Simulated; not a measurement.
# Zn4Se6, a composed functional: a self-consistent calculation at fixed positions

Program: an electronic-structure code (development build), plane waves with its own PAW datasets. The cell is a known structure type with other elements put in, at an estimated volume. It was generated, and needn't be a real material.

## Input

Lengths are in Å, energies in eV and positions fractional. Keys for the starting density, mixing and convergence are left out.

```yaml
crystal:
  lattice:
    - [3.391447, 4.826307, 0.0]
    - [3.391447, -4.826307, 0.0]
    - [0.0, 0.0, -7.00885]
  atoms:
    - { symbol: Zn, position: [0.5735, 0.4265, 0.3256] }
    - { symbol: Zn, position: [0.4265, 0.5735, 0.8256] }
    - { symbol: Zn, position: [0.0987, 0.9013, 0.0452] }
    - { symbol: Zn, position: [0.9013, 0.0987, 0.5452] }
    - { symbol: Se, position: [0.7895, 0.2105, 0.0] }
    - { symbol: Se, position: [0.2105, 0.7895, 0.5] }
    - { symbol: Se, position: [0.0644, 0.397, 0.1651] }
    - { symbol: Se, position: [0.9356, 0.603, 0.6651] }
    - { symbol: Se, position: [0.603, 0.9356, 0.1651] }
    - { symbol: Se, position: [0.397, 0.0644, 0.6651] }
kpoints:
  mp_grid: { grid: [3, 3, 3], shift: [0.0, 0.0, 0.0] }
magnetization:
  spin_polarized: false
scf:
  occupations: { method: gaussian, width: 0.0408 }
  lower_state_search: "off"
hamiltonian:
  pseudopotentials: { kind: paw }
  xc: { exchange: r2scan, correlation: pbesol }
basis:
  ecutwfc: 500
```

## Result

- Free energy: -46217.3072 eV per cell, -4621.7307 eV per atom (its zero depends on the PAW datasets)
- Energy extrapolated to zero smearing: -46217.3040 eV per cell
- Valence electrons: 144
- k-points at the start of the run: 8
- Spin: not polarised

Electrons near each atom are the smooth valence density's integral over a sphere (radii in Å: Zn 1.40, Se 1.40). The spheres may overlap, only waves up to 11 Å⁻¹ are summed, and the values aren't ionic charges.

| Atom | Electrons |
|---|---|
| Zn 1 | 10.83 |
| Zn 2 | 10.83 |
| Zn 3 | 10.77 |
| Zn 4 | 10.77 |
| Se 5 | 16.01 |
| Se 6 | 16.01 |
| Se 7 | 15.50 |
| Se 8 | 15.50 |
| Se 9 | 15.50 |
| Se 10 | 15.50 |

Long-wave Fourier components of the smooth valence density, as its integral over the cell times exp(-iG·r), in electrons:

| h k l | d, Å | Re | Im |
|---|---|---|---|
| 0 1 0 | 5.550 | 8.52 | 0.00 |
| 1 0 0 | 5.550 | 8.52 | 0.00 |
| 1 -1 0 | 4.826 | -31.6 | 0.00 |
| 0 1 1 | 4.351 | -9.29 | -12.9 |
| 0 1 -1 | 4.351 | 9.29 | -12.9 |
| 1 0 1 | 4.351 | 9.29 | 12.9 |
| 1 0 -1 | 4.351 | -9.29 | 12.9 |
| 1 -1 1 | 3.975 | 19.0 | 23.9 |
| 1 -1 -1 | 3.975 | -19.0 | 23.9 |
| 0 0 2 | 3.504 | 5.35 | -36.7 |
| 1 1 0 | 3.391 | 13.6 | 0.00 |
| 0 1 2 | 2.963 | 24.0 | -21.7 |
| 0 1 -2 | 2.963 | 24.0 | 21.7 |
| 1 0 2 | 2.963 | 24.0 | -21.7 |

This state isn't known to be the ground state.
